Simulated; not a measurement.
# C4H6, HSE06: a self-consistent calculation at fixed positions

Program: an electronic-structure code (development build), plane waves with its own PAW datasets. The cell matches entry 2101248 of the Crystallography Open Database, at 1.044 times its volume per atom.

## Input

Lengths are in Å, energies in eV and positions fractional. Keys for the starting density, mixing and convergence are left out.

```yaml
crystal:
  lattice:
    - [3.631685, 3.27475, 0.0]
    - [3.631685, -3.27475, 0.0]
    - [0.793302, 0.0, -4.06094]
  atoms:
    - { symbol: C, position: [0.0787, 0.0787, 0.9161] }
    - { symbol: C, position: [0.9213, 0.9213, 0.0839] }
    - { symbol: C, position: [0.2732, 0.2732, 0.719] }
    - { symbol: C, position: [0.7268, 0.7268, 0.281] }
    - { symbol: H, position: [0.27, 0.27, 0.4525] }
    - { symbol: H, position: [0.73, 0.73, 0.5475] }
    - { symbol: H, position: [0.4854, 0.217, 0.7719] }
    - { symbol: H, position: [0.783, 0.5146, 0.2281] }
    - { symbol: H, position: [0.5146, 0.783, 0.2281] }
    - { symbol: H, position: [0.217, 0.4854, 0.7719] }
kpoints:
  mp_grid: { grid: [2, 2, 3], shift: [0, 0, 0] }
magnetization:
  spin_polarized: false
scf:
  occupations: { method: fermi_dirac }
hamiltonian:
  pseudopotentials: { kind: paw }
  xc: hse06
basis:
  ecutwfc: 420
```

## Result

The hybrid ran on the mesh above. Its free energy and density were then corrected to a 4×4×5 mesh, by adding the change that a PBE run showed between the two meshes.

- Free energy: -1098.6591 eV per cell, -109.8659 eV per atom (its zero depends on the PAW datasets)
- Valence electrons: 22
- k-points at the start of the run: 6
- Spin: not polarised

Electrons near each atom are the smooth valence density's integral over a sphere (radii in Å: C 1.06, H 0.66). The spheres may overlap, only waves up to 11 Å⁻¹ are summed, and the values aren't ionic charges.

| Atom | Electrons |
|---|---|
| C 1 | 4.55 |
| C 2 | 4.55 |
| C 3 | 4.64 |
| C 4 | 4.64 |
| H 5 | 0.85 |
| H 6 | 0.85 |
| H 7 | 0.87 |
| H 8 | 0.87 |
| H 9 | 0.87 |
| H 10 | 0.87 |

Long-wave Fourier components of the smooth valence density, as its integral over the cell times exp(-iG·r), in electrons:

| h k l | d, Å | Re | Im |
|---|---|---|---|
| 0 1 0 | 4.823 | 3.29 | 0.00 |
| 1 0 0 | 4.823 | 3.29 | 0.00 |
| 0 0 1 | 4.061 | 2.88 | 0.00 |
| 1 1 0 | 3.564 | -4.35 | 0.00 |
| 0 1 1 | 3.326 | 11.5 | 0.00 |
| 1 0 1 | 3.326 | 11.5 | 0.00 |
| 1 -1 0 | 3.275 | 11.3 | 0.00 |
| 1 1 1 | 2.977 | 2.39 | 0.00 |
| 0 1 -1 | 2.925 | -2.88 | 0.00 |
| 1 0 -1 | 2.925 | -2.88 | 0.00 |
| 1 -1 1 | 2.549 | 1.39 | 0.00 |
| 1 -1 -1 | 2.549 | 1.39 | 0.00 |
| 1 1 -1 | 2.456 | 5.34 | 0.00 |
| 0 2 0 | 2.412 | -2.35 | 0.00 |

This state isn't known to be the ground state.
